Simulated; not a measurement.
# O4Bi2IEr, PBE: a self-consistent calculation at fixed positions

Program: an electronic-structure code (development build), plane waves with its own PAW datasets. The cell matches entry 1521899 of the Crystallography Open Database, at 0.977 times its volume per atom.

## Input

Lengths are in Å, energies in eV and positions fractional. Keys for the starting density, mixing and convergence are left out.

```yaml
crystal:
  lattice:
    - [3.86013427, 0.0, 0.0]
    - [0.0, 3.86013427, 0.0]
    - [0.0, 0.0, 9.48162352]
  atoms:
    - { symbol: O, position: [0.0, 0.5, 0.1395] }
    - { symbol: O, position: [0.5, 0.0, 0.1395] }
    - { symbol: O, position: [0.0, 0.5, 0.8605] }
    - { symbol: O, position: [0.5, 0.0, 0.8605] }
    - { symbol: Bi, position: [0.5, 0.5, 0.258] }
    - { symbol: Bi, position: [0.5, 0.5, 0.742] }
    - { symbol: I, position: [0.0, 0.0, 0.5] }
    - { symbol: Er, position: [0.0, 0.0, 0.0], spin: 3, spin_axis: [0.0, 0.0, 1.0] }
kpoints:
  mp_grid: { grid: [5, 5, 2], shift: [0.5, 0.5, 0.0] }
magnetization:
  noncollinear: true
  spin_orbit: false
scf:
  occupations: { method: fermi_dirac }
hamiltonian:
  pseudopotentials: { kind: paw }
  xc: pbe
basis:
  ecutwfc: 420
```

## Result

- Free energy: -46667.3181 eV per cell, -5833.4148 eV per atom (its zero depends on the PAW datasets)
- Energy extrapolated to zero smearing: -46667.2444 eV per cell
- Valence electrons: 93
- k-points at the start of the run: 12
- Spin: spinor wavefunctions
- Total spin moment of the cell: about (0.0, 0.0, -3.0) μB

Electrons near each atom are the smooth valence density's integral over a sphere (radii in Å: O 0.95, Bi 1.40, I 1.40, Er 1.40). The spheres may overlap, only waves up to 11 Å⁻¹ are summed, and the values aren't ionic charges. The spin moments are the program's own, under a smooth weight round each atom that overlaps its neighbours', so an atom can show some of a neighbour's spin and they needn't add up to the total.

| Atom | Electrons | Spin moment (x, y, z), μB |
|---|---|---|
| O 1 | 5.70 | 0.00, 0.00, -0.06 |
| O 2 | 5.70 | 0.00, 0.00, -0.06 |
| O 3 | 5.70 | 0.00, 0.00, -0.06 |
| O 4 | 5.70 | 0.00, 0.00, -0.06 |
| Bi 5 | 12.76 | 0.00, 0.00, 0.00 |
| Bi 6 | 12.76 | 0.00, 0.00, 0.00 |
| I 7 | 15.13 | 0.00, 0.00, 0.00 |
| Er 8 | 20.01 | 0.00, 0.00, -2.79 |

Long-wave Fourier components of the smooth valence density, as its integral over the cell times exp(-iG·r), in electrons:

| h k l | d, Å | Re | Im |
|---|---|---|---|
| 0 0 1 | 9.482 | 18.4 | 0.00 |
| 0 0 2 | 4.741 | 5.58 | 0.00 |
| 0 1 0 | 3.860 | 9.34 | 0.00 |
| 1 0 0 | 3.860 | 9.34 | 0.00 |
| 0 1 1 | 3.575 | 5.44 | 0.00 |
| 0 1 -1 | 3.575 | 5.44 | 0.00 |
| 1 0 1 | 3.575 | 5.44 | 0.00 |
| 1 0 -1 | 3.575 | 5.44 | 0.00 |
| 0 0 3 | 3.160 | -9.40 | 0.00 |
| 0 1 2 | 2.993 | 40.1 | 0.00 |
| 0 1 -2 | 2.993 | 40.1 | 0.00 |
| 1 0 2 | 2.993 | 40.1 | 0.00 |
| 1 0 -2 | 2.993 | 40.1 | 0.00 |
| 1 1 0 | 2.729 | 19.9 | 0.00 |

A later search on this cell and these settings reached a state 23 meV per atom lower, so the state above isn't the ground state. An open f shell has many self-consistent states, and a run often ends in a higher one.
